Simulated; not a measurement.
# P2Ag2K4, a composed functional: a self-consistent calculation at fixed positions

Program: an electronic-structure code (development build), plane waves with its own PAW datasets. The cell matches entry 8103396 of the Crystallography Open Database, at 1.048 times its volume per atom.

## Input

Lengths are in Å, energies in eV and positions fractional. Keys for the starting density, mixing and convergence are left out.

```yaml
crystal:
  lattice:
    - [4.984343, 3.908034, 0.0]
    - [4.984343, -3.908034, 0.0]
    - [0.0, 0.0, -6.058621]
  atoms:
    - { symbol: P, position: [0.24794, 0.75206, 0.75] }
    - { symbol: P, position: [0.75206, 0.24794, 0.25] }
    - { symbol: Ag, position: [0.5, 0.5, 0.0] }
    - { symbol: Ag, position: [0.5, 0.5, 0.5] }
    - { symbol: K, position: [0.69043, 0.96835, 0.75] }
    - { symbol: K, position: [0.30957, 0.03165, 0.25] }
    - { symbol: K, position: [0.96835, 0.69043, 0.25] }
    - { symbol: K, position: [0.03165, 0.30957, 0.75] }
kpoints:
  mp_grid: { grid: [2, 2, 2], shift: [0, 0, 0] }
magnetization:
  spin_polarized: false
scf:
  occupations: { method: fermi_dirac }
hamiltonian:
  pseudopotentials: { kind: paw }
  xc:
    exchange: pbe
    correlation: pbe
    exx: { coeff: 0.392, omega: 0.108 }
basis:
  ecutwfc: 420
```

## Result

The hybrid ran on the mesh above. Its free energy and density were then corrected to a 3×3×3 mesh, by adding the change that a PBE run showed between the two meshes.

- Free energy: -22864.2431 eV per cell, -2858.0304 eV per atom (its zero depends on the PAW datasets)
- Valence electrons: 84
- k-points at the start of the run: 6
- Spin: not polarised

Electrons near each atom are the smooth valence density's integral over a sphere (radii in Å: P 1.39, Ag 1.40, K 1.40). The spheres may overlap, only waves up to 11 Å⁻¹ are summed, and the values aren't ionic charges.

| Atom | Electrons |
|---|---|
| P 1 | 4.41 |
| P 2 | 4.41 |
| Ag 3 | 18.14 |
| Ag 4 | 18.14 |
| K 5 | 7.83 |
| K 6 | 7.83 |
| K 7 | 7.83 |
| K 8 | 7.83 |

Long-wave Fourier components of the smooth valence density, as its integral over the cell times exp(-iG·r), in electrons:

| h k l | d, Å | Re | Im |
|---|---|---|---|
| 0 1 0 | 6.151 | -24.9 | 0.00 |
| 1 0 0 | 6.151 | -24.9 | 0.00 |
| 1 1 0 | 4.984 | 24.9 | 0.00 |
| 0 1 1 | 4.316 | 2.89 | 0.00 |
| 0 1 -1 | 4.316 | -2.89 | 0.00 |
| 1 0 1 | 4.316 | -2.89 | 0.00 |
| 1 0 -1 | 4.316 | 2.89 | 0.00 |
| 1 -1 0 | 3.908 | 19.3 | 0.00 |
| 1 -1 1 | 3.284 | -21.2 | 0.00 |
| 1 -1 -1 | 3.284 | 21.2 | 0.00 |
| 0 2 0 | 3.075 | 24.1 | 0.00 |
| 2 0 0 | 3.075 | 24.1 | 0.00 |
| 2 1 0 | 3.058 | -38.7 | 0.00 |
| 1 2 0 | 3.058 | -38.7 | 0.00 |

This state isn't known to be the ground state.
